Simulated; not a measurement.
# HoYO4, PBE: a self-consistent calculation at fixed positions

Program: an electronic-structure code (development build), plane waves with its own PAW datasets. The cell is a known structure type with other elements put in, then strained and with its atoms displaced. It was generated, and needn't be a real material.

## Input

Lengths are in Å, energies in eV and positions fractional. Keys for the starting density, mixing and convergence are left out.

```yaml
crystal:
  lattice:
    - [2.732455, 2.824037, -0.026674]
    - [2.764737, -2.854141, -0.047426]
    - [0.077866, -0.020336, -5.429565]
  atoms:
    - { symbol: Ho, position: [0.012154, 0.986604, 0.007098] }
    - { symbol: "Y", position: [0.484287, 0.50351, 0.478069] }
    - { symbol: O, position: [0.510386, 0.986917, 0.748198] }
    - { symbol: O, position: [0.032231, 0.524718, 0.242326] }
    - { symbol: O, position: [0.48891, 0.042386, 0.23946] }
    - { symbol: O, position: [0.004551, 0.514115, 0.769452] }
kpoints:
  mp_grid: { grid: [5, 5, 4], shift: [0.0, 0.0, 0.5] }
magnetization:
  spin_polarized: false
scf:
  occupations: { method: fermi_dirac }
  lower_state_search: "off"
hamiltonian:
  pseudopotentials: { kind: paw }
  xc: pbe
basis:
  ecutwfc: 420
```

## Result

- Free energy: -17440.9320 eV per cell, -2906.8220 eV per atom (its zero depends on the PAW datasets)
- Energy extrapolated to zero smearing: -17440.6366 eV per cell
- Valence electrons: 56
- k-points at the start of the run: 50
- Spin: not polarised

Electrons near each atom are the smooth valence density's integral over a sphere (radii in Å: Ho 1.40, Y 1.40, O 0.95). The spheres may overlap, only waves up to 11 Å⁻¹ are summed, and the values aren't ionic charges.

| Atom | Electrons |
|---|---|
| Ho 1 | 18.93 |
| Y 2 | 8.87 |
| O 3 | 5.51 |
| O 4 | 5.62 |
| O 5 | 5.60 |
| O 6 | 5.51 |

Long-wave Fourier components of the smooth valence density, as its integral over the cell times exp(-iG·r), in electrons:

| h k l | d, Å | Re | Im |
|---|---|---|---|
| 0 0 1 | 5.428 | 10.8 | -1.97 |
| 0 1 0 | 3.971 | 8.77 | 1.80 |
| 1 0 0 | 3.927 | 8.81 | -3.08 |
| 0 1 1 | 3.244 | 18.0 | 1.36 |
| 1 0 1 | 3.204 | 18.5 | -0.41 |
| 0 1 -1 | 3.167 | 20.1 | 0.74 |
| 1 0 -1 | 3.159 | 21.5 | -0.79 |
| 1 -1 0 | 2.839 | 0.66 | -2.35 |
| 1 1 0 | 2.748 | 0.86 | 3.23 |
| 0 0 2 | 2.714 | 0.39 | 0.13 |
| 1 -1 -1 | 2.523 | 8.11 | -1.34 |
| 1 -1 1 | 2.508 | 5.14 | -3.67 |
| 1 1 1 | 2.479 | 8.51 | -1.36 |
| 1 1 -1 | 2.425 | 4.87 | 1.22 |

This state isn't known to be the ground state.
